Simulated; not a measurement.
# Ba2V2P2F2, PBE with spin-orbit coupling: a self-consistent calculation at fixed positions

Program: an electronic-structure code (development build), plane waves with its own PAW datasets. The cell is a known structure type with other elements put in, at an estimated volume. It was generated, and needn't be a real material.

## Input

Lengths are in Å, energies in eV and positions fractional. Keys for the starting density, mixing and convergence are left out.

```yaml
crystal:
  lattice:
    - [4.213646, 0.0, 0.0]
    - [0.0, 4.213646, 0.0]
    - [0.0, 0.0, 9.582174]
  atoms:
    - { symbol: Ba, position: [0.25, 0.25, 0.33343] }
    - { symbol: Ba, position: [0.75, 0.75, 0.66657] }
    - { symbol: V, position: [0.25, 0.75, 0.0], spin: 2, spin_axis: [0.0, 0.0, 1.0] }
    - { symbol: V, position: [0.75, 0.25, 0.0], spin: -2, spin_axis: [0.0, 0.0, 1.0] }
    - { symbol: P, position: [0.75, 0.75, 0.1444] }
    - { symbol: P, position: [0.25, 0.25, 0.8556] }
    - { symbol: F, position: [0.25, 0.75, 0.5] }
    - { symbol: F, position: [0.75, 0.25, 0.5] }
kpoints:
  mp_grid: { grid: [4, 4, 2], shift: [0.0, 0.0, 0.0] }
magnetization:
  noncollinear: true
  spin_orbit: true
scf:
  occupations: { method: fermi_dirac, width: 0.0438 }
hamiltonian:
  pseudopotentials: { kind: paw_fr }
  xc: pbe
basis:
  ecutwfc: 420
```

## Result

- Free energy: -20871.4309 eV per cell, -2608.9289 eV per atom (its zero depends on the PAW datasets)
- Energy extrapolated to zero smearing: -20871.4212 eV per cell
- Valence electrons: 70
- k-points at the start of the run: 12
- Spin: spinor wavefunctions
- Total spin moment of the cell: about (0.0, 0.0, 0.0) μB

Electrons near each atom are the smooth valence density's integral over a sphere (radii in Å: Ba 1.40, V 1.40, P 1.39, F 0.96). The spheres may overlap, only waves up to 11 Å⁻¹ are summed, and the values aren't ionic charges. The spin moments are the program's own, under a smooth weight round each atom that overlaps its neighbours', so an atom can show some of a neighbour's spin and they needn't add up to the total.

| Atom | Electrons | Spin moment (x, y, z), μB |
|---|---|---|
| Ba 1 | 7.37 | 0.00, 0.00, 0.00 |
| Ba 2 | 7.37 | 0.00, 0.00, 0.00 |
| V 3 | 12.08 | 0.00, 0.00, 1.34 |
| V 4 | 12.08 | 0.00, 0.00, -1.34 |
| P 5 | 4.61 | 0.00, 0.00, 0.00 |
| P 6 | 4.61 | 0.00, 0.00, 0.00 |
| F 7 | 6.71 | 0.00, 0.00, 0.00 |
| F 8 | 6.71 | 0.00, 0.00, 0.00 |

Long-wave Fourier components of the smooth valence density, as its integral over the cell times exp(-iG·r), in electrons:

| h k l | d, Å | Re | Im |
|---|---|---|---|
| 0 0 1 | 9.582 | 7.82 | 0.00 |
| 0 0 2 | 4.791 | 26.4 | 0.00 |
| 0 1 1 | 3.857 | -4.28 | 0.00 |
| 0 1 -1 | 3.857 | 4.28 | 0.00 |
| 1 0 1 | 3.857 | -4.28 | 0.00 |
| 1 0 -1 | 3.857 | 4.28 | 0.00 |
| 0 0 3 | 3.194 | 9.76 | 0.00 |
| 0 1 2 | 3.164 | 10.5 | 0.00 |
| 0 1 -2 | 3.164 | -10.5 | 0.00 |
| 1 0 2 | 3.164 | 10.5 | 0.00 |
| 1 0 -2 | 3.164 | -10.5 | 0.00 |
| 1 1 0 | 2.979 | 17.2 | 0.00 |
| 1 -1 0 | 2.979 | -17.2 | 0.00 |
| 1 1 1 | 2.845 | 6.40 | 0.00 |

This state isn't known to be the ground state.
